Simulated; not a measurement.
# C4Pb4Nd2Ge, r2SCAN: a self-consistent calculation at fixed positions

Program: an electronic-structure code (development build), plane waves with its own PAW datasets. The cell is a crystal's, with a point defect. It was generated, and needn't be a real material.

## Input

Lengths are in Å, energies in eV and positions fractional. Keys for the starting density, mixing and convergence are left out.

```yaml
crystal:
  lattice:
    - [6.74263, 0.008181, -0.022242]
    - [0.008181, 6.69285, 0.003026]
    - [-0.015564, 0.002117, 4.708731]
  atoms:
    - { symbol: C, position: [0.171749, 0.692001, 0.477573] }
    - { symbol: C, position: [0.308968, 0.136946, 0.461063] }
    - { symbol: C, position: [0.832913, 0.352586, 0.520385] }
    - { symbol: C, position: [0.662932, 0.832596, 0.495474] }
    - { symbol: Pb, position: [0.342684, 0.878511, 0.497635] }
    - { symbol: Pb, position: [0.105957, 0.345479, 0.487297] }
    - { symbol: Pb, position: [0.63654, 0.128853, 0.49623] }
    - { symbol: Pb, position: [0.885676, 0.678068, 0.488827] }
    - { symbol: Nd, position: [0.97487, 0.979566, 0.018028] }
    - { symbol: Nd, position: [0.483272, 0.488382, 0.064425] }
    - { symbol: Ge, position: [0.003154, 0.447637, 0.014917] }
kpoints:
  mp_grid: { grid: [3, 3, 4], shift: [0.0, 0.5, 0.0] }
magnetization:
  spin_polarized: false
scf:
  occupations: { method: fermi_dirac, width: 0.0261 }
  lower_state_search: standard
hamiltonian:
  pseudopotentials: { kind: paw }
  xc: r2scan
basis:
  ecutwfc: 500
```

## Result

- Free energy: -67647.1870 eV per cell, -6149.7443 eV per atom (its zero depends on the PAW datasets)
- Energy extrapolated to zero smearing: -67647.1299 eV per cell
- Valence electrons: 114
- k-points at the start of the run: 19
- Spin: not polarised

Electrons near each atom are the smooth valence density's integral over a sphere (radii in Å: C 1.06, Pb 1.40, Nd 1.40, Ge 1.40). The spheres may overlap, only waves up to 11 Å⁻¹ are summed, and the values aren't ionic charges.

| Atom | Electrons |
|---|---|
| C 1 | 4.41 |
| C 2 | 4.33 |
| C 3 | 4.10 |
| C 4 | 4.18 |
| Pb 5 | 13.51 |
| Pb 6 | 13.07 |
| Pb 7 | 12.74 |
| Pb 8 | 13.05 |
| Nd 9 | 11.60 |
| Nd 10 | 11.49 |
| Ge 11 | 13.24 |

Long-wave Fourier components of the smooth valence density, as its integral over the cell times exp(-iG·r), in electrons:

| h k l | d, Å | Re | Im |
|---|---|---|---|
| 1 0 0 | 6.742 | 17.2 | -0.41 |
| 0 1 0 | 6.693 | -6.57 | -2.19 |
| 1 1 0 | 4.756 | -12.0 | 0.44 |
| 1 -1 0 | 4.744 | -12.3 | 2.31 |
| 0 0 1 | 4.709 | -24.2 | -9.10 |
| 1 0 -1 | 3.873 | 9.88 | 0.09 |
| 0 1 1 | 3.853 | -14.6 | -1.06 |
| 0 1 -1 | 3.849 | -13.9 | -7.51 |
| 1 0 1 | 3.849 | 6.82 | 1.73 |
| 2 0 0 | 3.371 | 17.0 | 2.39 |
| 1 1 -1 | 3.353 | 18.7 | 1.89 |
| 1 -1 -1 | 3.351 | 20.9 | 8.90 |
| 0 2 0 | 3.346 | 9.79 | 10.8 |
| 1 1 1 | 3.339 | 20.5 | -0.36 |

This state isn't known to be the ground state.
